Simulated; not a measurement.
# PbTiF6, PBE +U with spin-orbit coupling: a self-consistent calculation at fixed positions

Program: an electronic-structure code (development build), plane waves with its own PAW datasets. The cell is a known structure type with other elements put in, at an estimated volume. It was generated, and needn't be a real material.

## Input

Lengths are in Å, energies in eV and positions fractional. Keys for the starting density, mixing and convergence are left out.

```yaml
crystal:
  lattice:
    - [2.675753, 4.634537, 0.0]
    - [-2.675753, 4.634537, 0.0]
    - [0.0, -3.089688, 4.793418]
  atoms:
    - { symbol: Pb, position: [0.5, 0.5, 0.5] }
    - { symbol: Ti, position: [0.0, 0.0, 0.0], spin: 1, spin_axis: [0.0, -0.54178, 0.84052] }
    - { symbol: F, position: [0.239, 0.619, 0.76] }
    - { symbol: F, position: [0.902, 0.239, 0.76] }
    - { symbol: F, position: [0.619, 0.902, 0.76] }
    - { symbol: F, position: [0.761, 0.381, 0.24] }
    - { symbol: F, position: [0.098, 0.761, 0.24] }
    - { symbol: F, position: [0.381, 0.098, 0.24] }
kpoints:
  mp_grid: { grid: [4, 4, 4], shift: [0.0, 0.0, 0.0] }
magnetization:
  noncollinear: true
  spin_orbit: true
scf:
  occupations: { method: fermi_dirac }
hamiltonian:
  pseudopotentials: { kind: paw_fr }
  xc: pbe
  hubbard:
    projectors: all-electron-ortho-atomic
    sites: [{ species: Ti, l: d, u_eff: 4.49 }]
basis:
  ecutwfc: 420
```

## Result

- Free energy: -19296.4080 eV per cell, -2412.0510 eV per atom (its zero depends on the PAW datasets)
- Energy extrapolated to zero smearing: -19296.3554 eV per cell
- Valence electrons: 68
- k-points at the start of the run: 36
- Spin: spinor wavefunctions, with every site's spin moment under 0.01 μB

Electrons near each atom are the smooth valence density's integral over a sphere (radii in Å: Pb 1.40, Ti 1.40, F 0.96). The spheres may overlap, only waves up to 11 Å⁻¹ are summed, and the values aren't ionic charges.

| Atom | Electrons |
|---|---|
| Pb 1 | 12.06 |
| Ti 2 | 11.11 |
| F 3 | 6.72 |
| F 4 | 6.72 |
| F 5 | 6.72 |
| F 6 | 6.72 |
| F 7 | 6.72 |
| F 8 | 6.72 |

Eigenvalues of the Hubbard occupation matrices (spin and orbital together):

- Ti 2 3d: 0.06 0.07 0.07 0.08 0.08 0.17 0.17 0.17 0.18 0.93

Long-wave Fourier components of the smooth valence density, as its integral over the cell times exp(-iG·r), in electrons:

| h k l | d, Å | Re | Im |
|---|---|---|---|
| 0 0 1 | 4.793 | 1.30 | 0.00 |
| 0 1 0 | 4.411 | 0.89 | 0.00 |
| 1 0 0 | 4.411 | 0.89 | 0.00 |
| 1 1 -1 | 4.411 | 0.89 | 0.00 |
| 1 1 0 | 3.895 | 20.7 | 0.00 |
| 0 1 -1 | 3.895 | 20.7 | 0.00 |
| 1 0 -1 | 3.895 | 20.7 | 0.00 |
| 0 1 1 | 2.841 | 11.2 | 0.00 |
| 1 0 1 | 2.841 | 11.2 | 0.00 |
| 1 1 -2 | 2.841 | 11.2 | 0.00 |
| 1 -1 0 | 2.676 | -1.80 | 0.00 |
| 1 2 -1 | 2.676 | -1.80 | 0.00 |
| 2 1 -1 | 2.676 | -1.80 | 0.00 |
| 1 1 1 | 2.444 | -1.03 | 0.00 |

This state isn't known to be the ground state.
